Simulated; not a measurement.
# Si2F6Li2Cd2, PBE: a self-consistent calculation at fixed positions

Program: an electronic-structure code (development build), plane waves with its own PAW datasets. The cell is a known structure type with other elements put in, then strained and with its atoms displaced. It was generated, and needn't be a real material.

## Input

Lengths are in Å, energies in eV and positions fractional. Keys for the starting density, mixing and convergence are left out.

```yaml
crystal:
  lattice:
    - [2.140387, 4.395097, 2.831687]
    - [6.571539, 0.044459, -0.056823]
    - [0.014275, 0.103379, -5.642757]
  atoms:
    - { symbol: Si, position: [0.223533, 0.720833, 0.948814] }
    - { symbol: Si, position: [0.791865, 0.239716, 0.084289] }
    - { symbol: F, position: [0.394189, 0.794507, 0.874859] }
    - { symbol: F, position: [0.620662, 0.174295, 0.121189] }
    - { symbol: F, position: [0.261205, 0.695241, 0.229447] }
    - { symbol: F, position: [0.723981, 0.269891, 0.788728] }
    - { symbol: Li, position: [0.408978, 0.391368, 0.373133] }
    - { symbol: Li, position: [0.558645, 0.645562, 0.661152] }
    - { symbol: Cd, position: [0.182567, 0.214453, 0.714758] }
    - { symbol: Cd, position: [0.838819, 0.785953, 0.218156] }
    - { symbol: F, position: [0.019888, 0.329455, 0.312767] }
    - { symbol: F, position: [0.95647, 0.708746, 0.74377] }
kpoints:
  mp_grid: { grid: [4, 3, 4], shift: [0.5, 0.0, 0.5] }
magnetization:
  spin_polarized: false
scf:
  occupations: { method: fermi_dirac }
  lower_state_search: "off"
hamiltonian:
  pseudopotentials: { kind: paw }
  xc: pbe
basis:
  ecutwfc: 420
```

## Result

- Free energy: -23028.0056 eV per cell, -1919.0005 eV per atom (its zero depends on the PAW datasets)
- Energy extrapolated to zero smearing: -23027.9538 eV per cell
- Valence electrons: 96
- k-points at the start of the run: 24
- Spin: not polarised

Electrons near each atom are the smooth valence density's integral over a sphere (radii in Å: Si 1.40, F 0.96, Li 1.40, Cd 1.40). The spheres may overlap, only waves up to 11 Å⁻¹ are summed, and the values aren't ionic charges.

| Atom | Electrons |
|---|---|
| Si 1 | 9.83 |
| Si 2 | 9.53 |
| F 3 | 6.96 |
| F 4 | 7.08 |
| F 5 | 6.95 |
| F 6 | 6.89 |
| Li 7 | 3.12 |
| Li 8 | 2.88 |
| Cd 9 | 18.94 |
| Cd 10 | 18.90 |
| F 11 | 6.87 |
| F 12 | 6.93 |

Long-wave Fourier components of the smooth valence density, as its integral over the cell times exp(-iG·r), in electrons:

| h k l | d, Å | Re | Im |
|---|---|---|---|
| 0 1 0 | 5.899 | 1.17 | 1.02 |
| 0 0 1 | 4.786 | 9.78 | 0.18 |
| 1 0 -1 | 4.735 | -26.5 | 10.9 |
| 1 1 0 | 4.666 | -9.95 | 4.44 |
| 1 0 0 | 4.432 | 13.9 | -0.28 |
| 0 1 1 | 4.255 | 25.1 | 9.48 |
| 1 1 -1 | 4.197 | -13.0 | 7.53 |
| 0 1 -1 | 3.341 | -12.8 | 5.69 |
| 1 -1 -1 | 3.335 | -15.2 | -5.18 |
| 1 2 0 | 3.188 | -20.8 | 2.63 |
| 1 -1 0 | 2.970 | 6.36 | 1.02 |
| 0 2 0 | 2.949 | -49.9 | -2.28 |
| 1 1 1 | 2.858 | 25.9 | 4.70 |
| 0 2 1 | 2.836 | 4.05 | -5.69 |

This state isn't known to be the ground state.
